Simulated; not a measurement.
# AuCrS2, PBE with spin-orbit coupling: a self-consistent calculation at fixed positions

Program: an electronic-structure code (development build), plane waves with its own PAW datasets. The cell is strained, with displaced atoms. It was generated, and needn't be a real material.

## Input

Lengths are in Å, energies in eV and positions fractional. Keys for the starting density, mixing and convergence are left out.

```yaml
crystal:
  lattice:
    - [1.685735, 3.115114, 0.047209]
    - [-1.608978, 3.070799, 0.032949]
    - [-1.605267, 1.103903, 7.242953]
  atoms:
    - { symbol: Au, position: [0.783093, 0.41165, 0.453774] }
    - { symbol: Cr, position: [0.378915, 0.328252, 0.992593], spin: 3, spin_axis: [0.47589, 0.87941, 0.01333] }
    - { symbol: S, position: [0.819208, 0.193, 0.826115] }
    - { symbol: S, position: [0.789487, 0.51736, 0.174315] }
kpoints:
  mp_grid: { grid: [6, 6, 3], shift: [0.0, 0.5, 0.5] }
magnetization:
  noncollinear: true
  spin_orbit: true
scf:
  occupations: { method: gaussian, width: 0.0534 }
hamiltonian:
  pseudopotentials: { kind: paw_fr }
  xc: pbe
basis:
  ecutwfc: 420
```

## Result

- Free energy: -18368.1082 eV per cell, -4592.0271 eV per atom (its zero depends on the PAW datasets)
- Energy extrapolated to zero smearing: -18368.1072 eV per cell
- Valence electrons: 45
- k-points at the start of the run: 108
- Spin: spinor wavefunctions
- Total spin moment of the cell: about (-0.8, 1.7, 2.0) μB

Electrons near each atom are the smooth valence density's integral over a sphere (radii in Å: Au 1.40, Cr 1.40, S 1.32). The spheres may overlap, only waves up to 11 Å⁻¹ are summed, and the values aren't ionic charges. The spin moments are the program's own, under a smooth weight round each atom that overlaps its neighbours', so an atom can show some of a neighbour's spin and they needn't add up to the total.

| Atom | Electrons | Spin moment (x, y, z), μB |
|---|---|---|
| Au 1 | 17.99 | -0.01, 0.01, 0.01 |
| Cr 2 | 14.09 | -0.65, 1.44, 1.67 |
| S 3 | 5.81 | -0.05, 0.11, 0.13 |
| S 4 | 5.93 | -0.02, 0.04, 0.05 |

Long-wave Fourier components of the smooth valence density, as its integral over the cell times exp(-iG·r), in electrons:

| h k l | d, Å | Re | Im |
|---|---|---|---|
| 0 0 1 | 7.235 | 1.03 | -4.37 |
| 0 0 2 | 3.617 | 17.7 | 8.43 |
| 1 1 0 | 3.050 | 3.24 | -4.63 |
| 1 1 1 | 2.994 | -11.0 | 20.2 |
| 1 0 0 | 2.920 | -2.72 | 9.46 |
| 0 1 1 | 2.853 | 4.98 | 2.05 |
| 1 0 -1 | 2.823 | -11.5 | -13.8 |
| 0 1 0 | 2.777 | -14.8 | -15.4 |
| 1 1 -1 | 2.657 | -0.18 | 15.3 |
| 1 0 1 | 2.605 | -4.35 | -14.2 |
| 1 1 2 | 2.550 | 3.00 | 5.14 |
| 0 1 2 | 2.547 | -5.00 | -13.8 |
| 1 0 -2 | 2.412 | -0.23 | -0.25 |
| 0 0 3 | 2.412 | -1.35 | -6.10 |

This state isn't known to be the ground state.
